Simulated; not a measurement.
# Rh4Si4Dy2, r2SCAN +U: a self-consistent calculation at fixed positions

Program: an electronic-structure code (development build), plane waves with its own PAW datasets. The cell matches entry 1541023 of the Crystallography Open Database, at 0.977 times its volume per atom.

## Input

Lengths are in Å, energies in eV and positions fractional. Keys for the starting density, mixing and convergence are left out.

```yaml
crystal:
  lattice:
    - [0.0, 0.0, 9.8539261]
    - [3.99038369, 0.0, 0.0]
    - [0.0, 3.99038369, 0.0]
  atoms:
    - { symbol: Rh, position: [0.25, 0.0, 0.5], spin: 1.0 }
    - { symbol: Rh, position: [0.75, 0.5, 0.0], spin: -1.0 }
    - { symbol: Rh, position: [0.25, 0.5, 0.0], spin: 1.0 }
    - { symbol: Rh, position: [0.75, 0.0, 0.5], spin: -1.0 }
    - { symbol: Si, position: [0.375, 0.0, 0.0], spin: 0.0 }
    - { symbol: Si, position: [0.875, 0.5, 0.5], spin: 0.0 }
    - { symbol: Si, position: [0.125, 0.5, 0.5], spin: 0.0 }
    - { symbol: Si, position: [0.625, 0.0, 0.0], spin: 0.0 }
    - { symbol: Dy, position: [0.0, 0.0, 0.0], spin: 5.0 }
    - { symbol: Dy, position: [0.5, 0.5, 0.5], spin: -5.0 }
kpoints:
  mp_grid: { grid: [2, 5, 5], shift: [0.5, 0.5, 0.5] }
magnetization:
  spin_polarized: true
scf:
  occupations: { method: fermi_dirac }
hamiltonian:
  pseudopotentials: { kind: paw }
  xc: r2scan
  hubbard:
    projectors: all-electron-ortho-atomic
    sites:
      - { species: Dy, l: f, u_eff: 6.11 }
      - { species: Rh, l: d, u_eff: 2.02 }
basis:
  ecutwfc: 500
```

## Result

- Free energy: -49459.4610 eV per cell, -4945.9461 eV per atom (its zero depends on the PAW datasets)
- Energy extrapolated to zero smearing: -49459.4047 eV per cell
- Valence electrons: 124
- k-points at the start of the run: 25 (the crystal's symmetry wasn't imposed)
- Spin: collinear
- Total spin moment of the cell: about 0.0 μB

Electrons near each atom are the smooth valence density's integral over a sphere (radii in Å: Rh 1.40, Si 1.40, Dy 1.40). The spheres may overlap, only waves up to 11 Å⁻¹ are summed, and the values aren't ionic charges. The spin moments are the program's own, from other spheres that don't overlap.

| Atom | Electrons | Spin moment, μB |
|---|---|---|
| Rh 1 | 16.79 | 0.00 |
| Rh 2 | 16.79 | 0.00 |
| Rh 3 | 16.79 | 0.00 |
| Rh 4 | 16.79 | 0.00 |
| Si 5 | 4.04 | 0.00 |
| Si 6 | 4.04 | 0.00 |
| Si 7 | 4.04 | 0.00 |
| Si 8 | 4.04 | 0.00 |
| Dy 9 | 17.71 | 5.15 |
| Dy 10 | 17.71 | -5.15 |

Long-wave Fourier components of the smooth valence density, as its integral over the cell times exp(-iG·r), in electrons:

| h k l | d, Å | Re | Im |
|---|---|---|---|
| 2 0 0 | 4.927 | -24.3 | 0.00 |
| 1 0 1 | 3.699 | 23.6 | 0.00 |
| 1 0 -1 | 3.699 | 23.6 | 0.00 |
| 1 1 0 | 3.699 | 23.6 | 0.00 |
| 1 -1 0 | 3.699 | 23.6 | 0.00 |
| 0 1 1 | 2.822 | -13.6 | 0.00 |
| 0 1 -1 | 2.822 | -13.5 | 0.00 |
| 3 0 1 | 2.536 | 23.4 | 0.00 |
| 3 0 -1 | 2.536 | 23.4 | 0.00 |
| 3 1 0 | 2.536 | 23.4 | 0.00 |
| 3 -1 0 | 2.536 | 23.4 | 0.00 |
| 4 0 0 | 2.463 | 54.3 | 0.00 |
| 2 1 1 | 2.449 | 56.1 | 0.00 |
| 2 1 -1 | 2.449 | 56.1 | 0.00 |

This state isn't known to be the ground state. An open f shell has many self-consistent states, and a run often ends in a higher one.
